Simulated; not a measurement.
# HoClO4Bi2, r2SCAN: a self-consistent calculation at fixed positions

Program: an electronic-structure code (development build), plane waves with its own PAW datasets. The cell is a slab in vacuum. It was generated, and needn't be a real material.

## Input

Lengths are in Å, energies in eV and positions fractional. Keys for the starting density, mixing and convergence are left out.

```yaml
crystal:
  lattice:
    - [8.922437, 0.0, 0.0]
    - [0.017552, 3.861924, 0.0]
    - [0.0, 0.0, 19.14518344]
  atoms:
    - { symbol: Ho, position: [0.014582, 0.968356, 0.44606869] }
    - { symbol: Cl, position: [0.493017, 0.990185, 0.4493951] }
    - { symbol: O, position: [0.824741, 0.499494, 0.4439759] }
    - { symbol: O, position: [0.831156, 0.020853, 0.54916217] }
    - { symbol: O, position: [0.148982, 0.474152, 0.44986843] }
    - { symbol: O, position: [0.147219, 0.038932, 0.5560241] }
    - { symbol: Bi, position: [0.750926, 0.539583, 0.54313053] }
    - { symbol: Bi, position: [0.264736, 0.479941, 0.5491158] }
kpoints:
  mp_grid: { grid: [2, 5, 1], shift: [0.0, 0.0, 0.0] }
magnetization:
  spin_polarized: false
scf:
  occupations: { method: fermi_dirac, width: 0.0143 }
  lower_state_search: standard
hamiltonian:
  pseudopotentials: { kind: paw }
  xc: r2scan
efield:
  axis: 3
  dipole_correction: true
  amplitude: 0.019
basis:
  ecutwfc: 500
```

## Result

- Free energy: -39508.9402 eV per cell, -4938.6175 eV per atom (its zero depends on the PAW datasets)
- Energy extrapolated to zero smearing: -39508.9231 eV per cell
- Valence electrons: 82
- k-points at the start of the run: 6
- Spin: not polarised

Electrons near each atom are the smooth valence density's integral over a sphere (radii in Å: Ho 1.40, Cl 1.28, O 0.95, Bi 1.40). The spheres may overlap, only waves up to 11 Å⁻¹ are summed, and the values aren't ionic charges.

| Atom | Electrons |
|---|---|
| Ho 1 | 18.77 |
| Cl 2 | 6.11 |
| O 3 | 5.63 |
| O 4 | 5.76 |
| O 5 | 5.67 |
| O 6 | 5.69 |
| Bi 7 | 13.02 |
| Bi 8 | 12.76 |

Long-wave Fourier components of the smooth valence density, as the integral over the cell of the density times exp(-iG·r), in electrons:

| h k l | d, Å | Re | Im |
|---|---|---|---|
| 0 0 1 | 19.145 | -76.8 | -0.76 |
| 0 0 2 | 9.573 | 62.5 | 1.38 |
| 1 0 0 | 8.922 | 24.1 | -0.94 |
| 1 0 1 | 8.087 | -22.4 | -3.63 |
| 1 0 -1 | 8.087 | -22.7 | 5.12 |
| 1 0 2 | 6.527 | 18.1 | 7.90 |
| 1 0 -2 | 6.527 | 18.4 | -8.30 |
| 0 0 3 | 6.382 | -42.0 | -1.73 |
| 1 0 3 | 5.191 | -12.0 | -11.2 |
| 1 0 -3 | 5.191 | -11.7 | 10.1 |
| 0 0 4 | 4.786 | 19.3 | 1.65 |
| 2 0 0 | 4.461 | -8.88 | -1.85 |
| 2 0 1 | 4.345 | 7.38 | -10.9 |
| 2 0 -1 | 4.345 | 9.62 | 14.3 |

This state isn't known to be the ground state. Spin polarisation was switched off, and a magnetic state may lie much lower.
